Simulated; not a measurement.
# Ta2O5, B3LYP5: a self-consistent calculation at fixed positions

Program: an electronic-structure code (development build), plane waves with its own PAW datasets. The cell is strained, with displaced atoms. It was generated, and needn't be a real material.

## Input

Lengths are in Å, energies in eV and positions fractional. Keys for the starting density, mixing and convergence are left out.

```yaml
crystal:
  lattice:
    - [2.59172817, 2.33299088, -0.00679128]
    - [2.57577032, -2.31524643, 0.00043584]
    - [1.81479445, 0.01476055, -5.49486131]
  atoms:
    - { symbol: Ta, position: [0.19713406, 0.21718754, 0.72863022] }
    - { symbol: Ta, position: [0.77536159, 0.78482635, 0.27216587] }
    - { symbol: O, position: [0.35465135, 0.02817544, 0.05417306] }
    - { symbol: O, position: [0.98591521, 0.64208054, 0.91413879] }
    - { symbol: O, position: [0.77022732, 0.40412606, 0.6748685] }
    - { symbol: O, position: [0.60257411, 0.2019494, 0.32421756] }
    - { symbol: O, position: [0.18964211, 0.78034066, 0.49916687] }
kpoints:
  mp_grid: { grid: [4, 4, 2], shift: [0, 0, 0] }
magnetization:
  spin_polarized: false
scf:
  occupations: { method: fermi_dirac }
hamiltonian:
  pseudopotentials: { kind: paw }
  xc: b3lyp5
basis:
  ecutwfc: 420
```

## Result

The hybrid ran on the mesh above. Its free energy and density were then corrected to a 5×5×4 mesh, by adding the change that a BLYP run showed between the two meshes.

- Free energy: -22714.6473 eV per cell, -3244.9496 eV per atom (its zero depends on the PAW datasets)
- Valence electrons: 56
- k-points at the start of the run: 20
- Spin: not polarised

Electrons near each atom are the smooth valence density's integral over a sphere (radii in Å: Ta 1.40, O 0.95). The spheres may overlap, only waves up to 11 Å⁻¹ are summed, and the values aren't ionic charges.

| Atom | Electrons |
|---|---|
| Ta 1 | 12.50 |
| Ta 2 | 12.49 |
| O 3 | 5.83 |
| O 4 | 5.87 |
| O 5 | 6.17 |
| O 6 | 6.25 |
| O 7 | 5.93 |

Long-wave Fourier components of the smooth valence density, as its integral over the cell times exp(-iG·r), in electrons:

| h k l | d, Å | Re | Im |
|---|---|---|---|
| 0 0 1 | 5.493 | -3.15 | 1.00 |
| 1 0 0 | 3.383 | 3.92 | 0.03 |
| 0 1 0 | 3.365 | 3.14 | 0.36 |
| 1 0 1 | 3.212 | 10.5 | 6.12 |
| 0 1 1 | 3.188 | 11.1 | -6.93 |
| 0 0 2 | 2.746 | -6.50 | 1.17 |
| 1 0 -1 | 2.634 | -7.33 | -9.39 |
| 0 1 -1 | 2.630 | -5.86 | 7.85 |
| 1 1 1 | 2.559 | -0.71 | -0.46 |
| 1 1 0 | 2.452 | -7.45 | 0.42 |
| 1 0 2 | 2.406 | -2.88 | -8.00 |
| 0 1 2 | 2.393 | -2.92 | 7.35 |
| 1 -1 0 | 2.324 | -3.35 | -12.5 |
| 1 1 2 | 2.207 | -4.07 | -0.49 |

This state isn't known to be the ground state.
